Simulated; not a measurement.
# LiSnAg2, a composed functional: a self-consistent calculation at fixed positions

Program: an electronic-structure code (development build), plane waves with its own PAW datasets. The cell is a crystal's, with a point defect. It was generated, and needn't be a real material.

## Input

Lengths are in Å, energies in eV and positions fractional. Keys for the starting density, mixing and convergence are left out.

```yaml
crystal:
  lattice:
    - [0.042236, 3.419255, 3.405506]
    - [3.430426, -0.000346, 3.448088]
    - [3.380177, 3.411588, 0.049902]
  atoms:
    - { symbol: Li, position: [0.714065, 0.83454, 0.705535] }
    - { symbol: Sn, position: [0.284278, 0.195621, 0.309398] }
    - { symbol: Ag, position: [0.40779, 0.510661, 0.505339] }
    - { symbol: Ag, position: [0.918183, 0.990634, 0.095419] }
kpoints:
  mp_grid: { grid: [5, 5, 5], shift: [0.0, 0.5, 0.0] }
magnetization:
  spin_polarized: false
scf:
  occupations: { method: methfessel_paxton, width: 0.0367 }
  lower_state_search: "off"
hamiltonian:
  pseudopotentials: { kind: paw }
  xc: { exchange: r2scan, correlation: pbe }
basis:
  ecutwfc: 500
```

## Result

- Free energy: -21450.1868 eV per cell, -5362.5467 eV per atom (its zero depends on the PAW datasets)
- Energy extrapolated to zero smearing: -21450.1867 eV per cell
- Valence electrons: 55
- k-points at the start of the run: 63
- Spin: not polarised

Electrons near each atom are the smooth valence density's integral over a sphere (radii in Å: Li 1.40, Sn 1.40, Ag 1.40). The spheres may overlap, only waves up to 11 Å⁻¹ are summed, and the values aren't ionic charges.

| Atom | Electrons |
|---|---|
| Li 1 | 2.77 |
| Sn 2 | 12.36 |
| Ag 3 | 18.10 |
| Ag 4 | 18.13 |

Long-wave Fourier components of the smooth valence density, as the integral over the cell of the density times exp(-iG·r), in electrons:

| h k l | d, Å | Re | Im |
|---|---|---|---|
| 0 1 0 | 3.962 | 4.44 | -5.73 |
| 1 1 1 | 3.962 | 4.05 | 0.30 |
| 1 0 0 | 3.896 | -2.06 | -8.40 |
| 0 0 1 | 3.885 | -6.78 | -15.0 |
| 1 0 1 | 3.416 | 16.2 | 10.0 |
| 1 1 0 | 3.401 | 12.7 | 13.7 |
| 0 1 1 | 3.383 | 14.5 | -7.68 |
| 1 2 1 | 2.432 | 28.1 | 4.32 |
| 2 1 1 | 2.413 | 21.7 | 11.5 |
| 0 1 -1 | 2.407 | 24.6 | 9.13 |
| 1 -1 0 | 2.407 | 24.3 | 8.56 |
| 1 1 2 | 2.401 | 24.6 | -4.95 |
| 1 0 -1 | 2.366 | 20.8 | 16.0 |
| 2 2 1 | 2.067 | 2.52 | -6.69 |

This state isn't known to be the ground state.
